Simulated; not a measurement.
# Zn2SrSb2, PBE: a self-consistent calculation at fixed positions

Program: an electronic-structure code (development build), plane waves with its own PAW datasets. The cell is strained, with displaced atoms. It was generated, and needn't be a real material.

## Input

Lengths are in Å, energies in eV and positions fractional. Keys for the starting density, mixing and convergence are left out.

```yaml
crystal:
  lattice:
    - [2.209494, 3.835865, 0.150553]
    - [-2.249163, 3.858768, 0.149432]
    - [0.001922, 0.296974, 7.840221]
  atoms:
    - { symbol: Zn, position: [0.349634, 0.342406, 0.648978] }
    - { symbol: Zn, position: [0.698213, 0.683218, 0.370443] }
    - { symbol: Sr, position: [0.992772, 0.954639, 0.991303] }
    - { symbol: Sb, position: [0.346371, 0.324157, 0.267153] }
    - { symbol: Sb, position: [0.688201, 0.654485, 0.726757] }
kpoints:
  mp_grid: { grid: [5, 5, 3], shift: [0.0, 0.5, 0.0] }
magnetization:
  spin_polarized: false
scf:
  occupations: { method: fermi_dirac }
  lower_state_search: "off"
hamiltonian:
  pseudopotentials: { kind: paw }
  xc: pbe
basis:
  ecutwfc: 420
```

## Result

- Free energy: -23153.4226 eV per cell, -4630.6845 eV per atom (its zero depends on the PAW datasets)
- Energy extrapolated to zero smearing: -23153.4200 eV per cell
- Valence electrons: 64
- k-points at the start of the run: 38
- Spin: not polarised

Electrons near each atom are the smooth valence density's integral over a sphere (radii in Å: Zn 1.40, Sr 1.40, Sb 1.40). The spheres may overlap, only waves up to 11 Å⁻¹ are summed, and the values aren't ionic charges.

| Atom | Electrons |
|---|---|
| Zn 1 | 11.22 |
| Zn 2 | 11.22 |
| Sr 3 | 8.06 |
| Sb 4 | 13.27 |
| Sb 5 | 13.32 |

Long-wave Fourier components of the smooth valence density, as its integral over the cell times exp(-iG·r), in electrons:

| h k l | d, Å | Re | Im |
|---|---|---|---|
| 0 0 1 | 7.823 | -9.27 | 1.24 |
| 0 0 2 | 3.911 | -18.3 | 0.30 |
| 0 1 0 | 3.873 | -14.3 | 1.67 |
| 1 1 0 | 3.839 | -15.7 | 4.80 |
| 1 0 0 | 3.838 | -12.8 | 2.67 |
| 1 1 1 | 3.556 | 18.8 | 3.12 |
| 0 1 1 | 3.524 | 6.91 | -2.07 |
| 1 0 1 | 3.501 | 6.44 | -1.71 |
| 0 1 -1 | 3.420 | 16.6 | 2.20 |
| 1 0 -1 | 3.393 | 16.4 | -1.75 |
| 1 1 -1 | 3.346 | 7.20 | -0.62 |
| 1 1 2 | 2.851 | 22.9 | -3.36 |
| 0 1 2 | 2.805 | 3.39 | 5.43 |
| 1 0 2 | 2.795 | 3.21 | 3.31 |

This state isn't known to be the ground state.
